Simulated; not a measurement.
# Ge2, revPBE: a self-consistent calculation at fixed positions

Program: an electronic-structure code (development build), plane waves with its own PAW datasets. The cell is a known structure type with other elements put in, then strained and with its atoms displaced. It was generated, and needn't be a real material.

## Input

Lengths are in Å, energies in eV and positions fractional. Keys for the starting density, mixing and convergence are left out.

```yaml
crystal:
  lattice:
    - [-0.004578, 3.632366, 0.004017]
    - [3.622122, -0.004578, 0.001507]
    - [1.807589, 1.810741, -2.863055]
  atoms:
    - { symbol: Ge, position: [0.454329, 0.425141, 0.158725] }
    - { symbol: Ge, position: [0.94622, 0.996432, 0.997431] }
kpoints:
  mp_grid: { grid: [6, 6, 6], shift: [0.0, 0.5, 0.5] }
magnetization:
  spin_polarized: false
scf:
  occupations: { method: fermi_dirac, width: 0.0419 }
  lower_state_search: "off"
hamiltonian:
  pseudopotentials: { kind: paw }
  xc: revpbe
basis:
  ecutwfc: 420
```

## Result

- Free energy: -8597.2044 eV per cell, -4298.6022 eV per atom (its zero depends on the PAW datasets)
- Energy extrapolated to zero smearing: -8597.2013 eV per cell
- Valence electrons: 28
- k-points at the start of the run: 108
- Spin: not polarised

Electrons near each atom are the smooth valence density's integral over a sphere (radii in Å: Ge 1.40). The spheres may overlap, only waves up to 11 Å⁻¹ are summed, and the values aren't ionic charges.

| Atom | Electrons |
|---|---|
| Ge 1 | 13.03 |
| Ge 2 | 13.03 |

Long-wave Fourier components of the smooth valence density, as its integral over the cell times exp(-iG·r), in electrons:

| h k l | d, Å | Re | Im |
|---|---|---|---|
| 1 0 0 | 3.071 | -0.16 | 0.48 |
| 1 0 1 | 3.065 | 1.77 | 9.81 |
| 0 1 0 | 3.063 | 1.06 | -4.22 |
| 0 1 1 | 3.061 | 1.32 | 5.31 |
| 0 0 1 | 2.866 | 14.5 | -7.74 |
| 1 -1 0 | 2.568 | 16.9 | 1.12 |
| 1 1 1 | 2.562 | 16.6 | 1.14 |
| 1 -1 -1 | 1.913 | 11.5 | 7.13 |
| 1 1 0 | 1.912 | 11.6 | 7.25 |
| 1 -1 1 | 1.912 | 9.30 | -4.20 |
| 1 1 2 | 1.908 | 8.76 | -3.94 |
| 2 0 1 | 1.816 | 11.3 | 1.52 |
| 0 2 1 | 1.811 | 13.3 | 0.03 |
| 1 0 -1 | 1.692 | 4.10 | -3.96 |

This state isn't known to be the ground state.
